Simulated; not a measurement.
# Y2Si4Rh4, a composed functional: a self-consistent calculation at fixed positions

Program: an electronic-structure code (development build), plane waves with its own PAW datasets. The cell is strained, with displaced atoms. It was generated, and needn't be a real material.

## Input

Lengths are in Å, energies in eV and positions fractional. Keys for the starting density, mixing and convergence are left out.

```yaml
crystal:
  lattice:
    - [-0.001953, 7.918659, 0.029882]
    - [4.013335, -0.000976, -0.0295]
    - [2.042478, 1.960792, -4.927042]
  atoms:
    - { symbol: "Y", position: [0.016624, 0.015018, 0.985661] }
    - { symbol: "Y", position: [0.49882, 0.007747, 0.02352] }
    - { symbol: Si, position: [0.19466, 0.382783, 0.227732] }
    - { symbol: Si, position: [0.702299, 0.378907, 0.24113] }
    - { symbol: Si, position: [0.306341, 0.643512, 0.76051] }
    - { symbol: Si, position: [0.824835, 0.618971, 0.73187] }
    - { symbol: Rh, position: [0.370744, 0.248798, 0.541576] }
    - { symbol: Rh, position: [0.916649, 0.211999, 0.518972] }
    - { symbol: Rh, position: [0.107037, 0.730395, 0.515762] }
    - { symbol: Rh, position: [0.614158, 0.740594, 0.503912] }
kpoints:
  mp_grid: { grid: [3, 5, 4], shift: [0.5, 0.0, 0.5] }
magnetization:
  spin_polarized: false
scf:
  occupations: { method: fermi_dirac }
  lower_state_search: "off"
hamiltonian:
  pseudopotentials: { kind: paw }
  xc: { exchange: rpbe, correlation: pbe }
basis:
  ecutwfc: 420
```

## Result

- Free energy: -35916.0050 eV per cell, -3591.6005 eV per atom (its zero depends on the PAW datasets)
- Energy extrapolated to zero smearing: -35915.9223 eV per cell
- Valence electrons: 106
- k-points at the start of the run: 30
- Spin: not polarised

Electrons near each atom are the smooth valence density's integral over a sphere (radii in Å: Y 1.40, Si 1.40, Rh 1.40). The spheres may overlap, only waves up to 11 Å⁻¹ are summed, and the values aren't ionic charges.

| Atom | Electrons |
|---|---|
| Y 1 | 9.01 |
| Y 2 | 8.90 |
| Si 3 | 4.14 |
| Si 4 | 3.69 |
| Si 5 | 4.31 |
| Si 6 | 4.46 |
| Rh 7 | 16.69 |
| Rh 8 | 16.94 |
| Rh 9 | 16.95 |
| Rh 10 | 16.64 |

Long-wave Fourier components of the smooth valence density, as its integral over the cell times exp(-iG·r), in electrons:

| h k l | d, Å | Re | Im |
|---|---|---|---|
| 1 0 0 | 7.365 | 3.70 | -4.18 |
| 1 0 1 | 5.033 | -0.48 | 2.71 |
| 0 0 1 | 4.919 | -39.7 | 6.70 |
| 0 1 1 | 3.735 | 10.2 | -1.89 |
| 0 1 0 | 3.697 | 8.82 | -0.53 |
| 2 0 0 | 3.683 | 17.8 | -2.06 |
| 2 0 1 | 3.663 | -5.02 | 1.06 |
| 1 0 -1 | 3.535 | -5.01 | -0.51 |
| 1 1 1 | 3.527 | -0.23 | -0.13 |
| 1 -1 0 | 3.512 | 4.70 | 2.87 |
| 1 -1 -1 | 3.165 | -6.03 | -5.62 |
| 1 1 0 | 3.129 | -1.56 | -0.68 |
| 2 -1 0 | 2.819 | -24.6 | 4.31 |
| 2 1 1 | 2.818 | -26.1 | -0.39 |

This state isn't known to be the ground state.
